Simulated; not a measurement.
# O2Rb, a composed functional: a self-consistent calculation at fixed positions

Program: an electronic-structure code (development build), plane waves with its own PAW datasets. The cell is a known structure type with other elements put in, then strained and with its atoms displaced. It was generated, and needn't be a real material.

## Input

Lengths are in Å, energies in eV and positions fractional. Keys for the starting density, mixing and convergence are left out.

```yaml
crystal:
  lattice:
    - [-2.930352, 2.879341, -0.002419]
    - [2.944517, 0.011324, 3.453961]
    - [2.935251, 2.884241, 0.017531]
  atoms:
    - { symbol: O, position: [0.110371, 0.203011, 0.895974] }
    - { symbol: O, position: [0.914723, 0.806618, 0.097276] }
    - { symbol: Rb, position: [0.493333, 0.978689, 0.499748] }
kpoints:
  mp_grid: { grid: [5, 5, 5], shift: [0.0, 0.5, 0.5] }
magnetization:
  spin_polarized: false
scf:
  occupations: { method: fermi_dirac }
  lower_state_search: "off"
hamiltonian:
  pseudopotentials: { kind: paw }
  xc: { exchange: r2scan, correlation: pbe }
basis:
  ecutwfc: 500
```

## Result

- Free energy: -4411.9397 eV per cell, -1470.6466 eV per atom (its zero depends on the PAW datasets)
- Energy extrapolated to zero smearing: -4411.8588 eV per cell
- Valence electrons: 21
- k-points at the start of the run: 63
- Spin: not polarised

Electrons near each atom are the smooth valence density's integral over a sphere (radii in Å: O 0.95, Rb 1.40). The spheres may overlap, only waves up to 11 Å⁻¹ are summed, and the values aren't ionic charges.

| Atom | Electrons |
|---|---|
| O 1 | 5.71 |
| O 2 | 5.71 |
| Rb 3 | 7.49 |

Long-wave Fourier components of the smooth valence density, as the integral over the cell of the density times exp(-iG·r), in electrons:

| h k l | d, Å | Re | Im |
|---|---|---|---|
| 0 1 1 | 3.546 | 2.81 | -0.75 |
| 1 -1 0 | 3.530 | 2.68 | 0.09 |
| 1 0 0 | 3.526 | 2.74 | -0.82 |
| 0 0 1 | 3.519 | 2.66 | 0.15 |
| 0 1 0 | 3.444 | 7.68 | 0.57 |
| 1 -1 -1 | 2.933 | 12.6 | -0.98 |
| 1 0 1 | 2.882 | 12.4 | -0.31 |
| 1 -2 -1 | 2.240 | 4.49 | -0.64 |
| 1 0 -1 | 2.225 | 4.47 | -0.10 |
| 1 1 1 | 2.216 | 4.53 | 0.24 |
| 1 -1 1 | 2.204 | 4.29 | -0.27 |
| 0 1 2 | 2.057 | 7.88 | 0.34 |
| 2 -1 0 | 2.054 | 7.82 | -0.85 |
| 0 2 1 | 2.012 | -3.80 | -0.42 |

This state isn't known to be the ground state.
